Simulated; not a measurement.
# P2Ir2Ca2, HSE06: a self-consistent calculation at fixed positions

Program: an electronic-structure code (development build), plane waves with its own PAW datasets. The cell is a known structure type with other elements put in, then strained and with its atoms displaced. It was generated, and needn't be a real material.

## Input

Lengths are in Å, energies in eV and positions fractional. Keys for the starting density, mixing and convergence are left out.

```yaml
crystal:
  lattice:
    - [4.019151, -0.016377, -0.035719]
    - [-2.023758, 3.551185, 0.043457]
    - [-0.066222, 0.054798, 7.580583]
  atoms:
    - { symbol: P, position: [0.365392, 0.696313, 0.758032] }
    - { symbol: P, position: [0.675808, 0.333536, 0.210216] }
    - { symbol: Ir, position: [0.343999, 0.713743, 0.251766] }
    - { symbol: Ir, position: [0.655067, 0.306725, 0.75233] }
    - { symbol: Ca, position: [0.984181, 0.061269, 0.014793] }
    - { symbol: Ca, position: [0.980523, 0.030648, 0.490201] }
kpoints:
  mp_grid: { grid: [3, 3, 2], shift: [0, 0, 0] }
magnetization:
  spin_polarized: false
scf:
  occupations: { method: fermi_dirac }
hamiltonian:
  pseudopotentials: { kind: paw }
  xc: hse06
basis:
  ecutwfc: 420
```

## Result

The hybrid ran on the mesh above. Its free energy and density were then corrected to a 5×5×3 mesh, by adding the change that a PBE run showed between the two meshes.

- Free energy: -29025.2828 eV per cell, -4837.5471 eV per atom (its zero depends on the PAW datasets)
- Valence electrons: 64
- k-points at the start of the run: 10
- Spin: not polarised

Electrons near each atom are the smooth valence density's integral over a sphere (radii in Å: P 1.39, Ir 1.40, Ca 1.40). The spheres may overlap, only waves up to 11 Å⁻¹ are summed, and the values aren't ionic charges.

| Atom | Electrons |
|---|---|
| P 1 | 5.08 |
| P 2 | 5.10 |
| Ir 3 | 16.34 |
| Ir 4 | 16.30 |
| Ca 5 | 8.75 |
| Ca 6 | 8.57 |

Long-wave Fourier components of the smooth valence density, as its integral over the cell times exp(-iG·r), in electrons:

| h k l | d, Å | Re | Im |
|---|---|---|---|
| 0 0 1 | 7.579 | 1.32 | -1.26 |
| 0 0 2 | 3.790 | -15.8 | -0.83 |
| 0 1 0 | 3.543 | 3.70 | -3.07 |
| 1 -1 0 | 3.507 | -5.34 | 4.07 |
| 1 0 0 | 3.484 | -2.84 | 1.72 |
| 0 1 1 | 3.227 | 16.0 | -3.58 |
| 1 -1 -1 | 3.211 | -14.1 | 0.01 |
| 0 1 -1 | 3.192 | -17.1 | 0.15 |
| 1 0 -1 | 3.175 | 14.0 | 1.86 |
| 1 -1 1 | 3.156 | 12.6 | 0.77 |
| 1 0 1 | 3.156 | -14.4 | -0.95 |
| 0 1 2 | 2.607 | 14.2 | -3.39 |
| 1 -1 -2 | 2.603 | 21.1 | 4.53 |
| 1 0 -2 | 2.575 | 19.6 | 1.44 |

This state isn't known to be the ground state.
